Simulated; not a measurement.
# Ba2Ag2S2O2, a composed functional: a self-consistent calculation at fixed positions

Program: an electronic-structure code (development build), plane waves with its own PAW datasets. The cell is a known structure type with other elements put in, at an estimated volume. It was generated, and needn't be a real material.

## Input

Lengths are in Å, energies in eV and positions fractional. Keys for the starting density, mixing and convergence are left out.

```yaml
crystal:
  lattice:
    - [4.091919, 0.0, 0.0]
    - [2.045959, -6.637968, 0.0]
    - [0.0, 0.0, -6.31826]
  atoms:
    - { symbol: Ba, position: [0.39205, 0.2159, 0.75] }
    - { symbol: Ba, position: [0.60795, 0.7841, 0.25] }
    - { symbol: Ag, position: [0.09778, 0.80444, 0.75] }
    - { symbol: Ag, position: [0.90222, 0.19556, 0.25] }
    - { symbol: S, position: [0.69394, 0.61212, 0.75] }
    - { symbol: S, position: [0.30606, 0.38788, 0.25] }
    - { symbol: O, position: [0.0, 0.0, 0.0] }
    - { symbol: O, position: [0.0, 0.0, 0.5] }
kpoints:
  mp_grid: { grid: [5, 3, 3], shift: [0.0, 0.5, 0.5] }
magnetization:
  spin_polarized: false
scf:
  occupations: { method: fermi_dirac }
  lower_state_search: "off"
hamiltonian:
  pseudopotentials: { kind: paw }
  xc: { exchange: r2scan, correlation: pbesol }
basis:
  ecutwfc: 500
```

## Result

- Free energy: -30136.3711 eV per cell, -3767.0464 eV per atom (its zero depends on the PAW datasets)
- Energy extrapolated to zero smearing: -30136.2880 eV per cell
- Valence electrons: 82
- k-points at the start of the run: 16
- Spin: not polarised

Electrons near each atom are the smooth valence density's integral over a sphere (radii in Å: Ba 1.40, Ag 1.40, S 1.32, O 0.95). The spheres may overlap, only waves up to 11 Å⁻¹ are summed, and the values aren't ionic charges.

| Atom | Electrons |
|---|---|
| Ba 1 | 7.32 |
| Ba 2 | 7.32 |
| Ag 3 | 18.36 |
| Ag 4 | 18.36 |
| S 5 | 5.39 |
| S 6 | 5.39 |
| O 7 | 5.66 |
| O 8 | 5.66 |

Long-wave Fourier components of the smooth valence density, as its integral over the cell times exp(-iG·r), in electrons:

| h k l | d, Å | Re | Im |
|---|---|---|---|
| 0 1 0 | 6.638 | 18.4 | 0.00 |
| 0 1 1 | 4.577 | -23.6 | 0.00 |
| 0 1 -1 | 4.577 | 23.6 | 0.00 |
| 1 0 0 | 3.910 | 23.9 | 0.00 |
| 1 1 0 | 3.910 | 23.9 | 0.00 |
| 1 0 1 | 3.325 | 14.7 | 0.00 |
| 1 0 -1 | 3.325 | -14.7 | 0.00 |
| 1 1 1 | 3.325 | -14.7 | 0.00 |
| 1 1 -1 | 3.325 | 14.7 | 0.00 |
| 0 2 0 | 3.319 | -17.5 | 0.00 |
| 0 0 2 | 3.159 | -29.8 | 0.00 |
| 1 2 0 | 3.004 | 10.0 | 0.00 |
| 1 -1 0 | 3.004 | 10.0 | 0.00 |
| 0 2 1 | 2.938 | -7.80 | 0.00 |

This state isn't known to be the ground state.
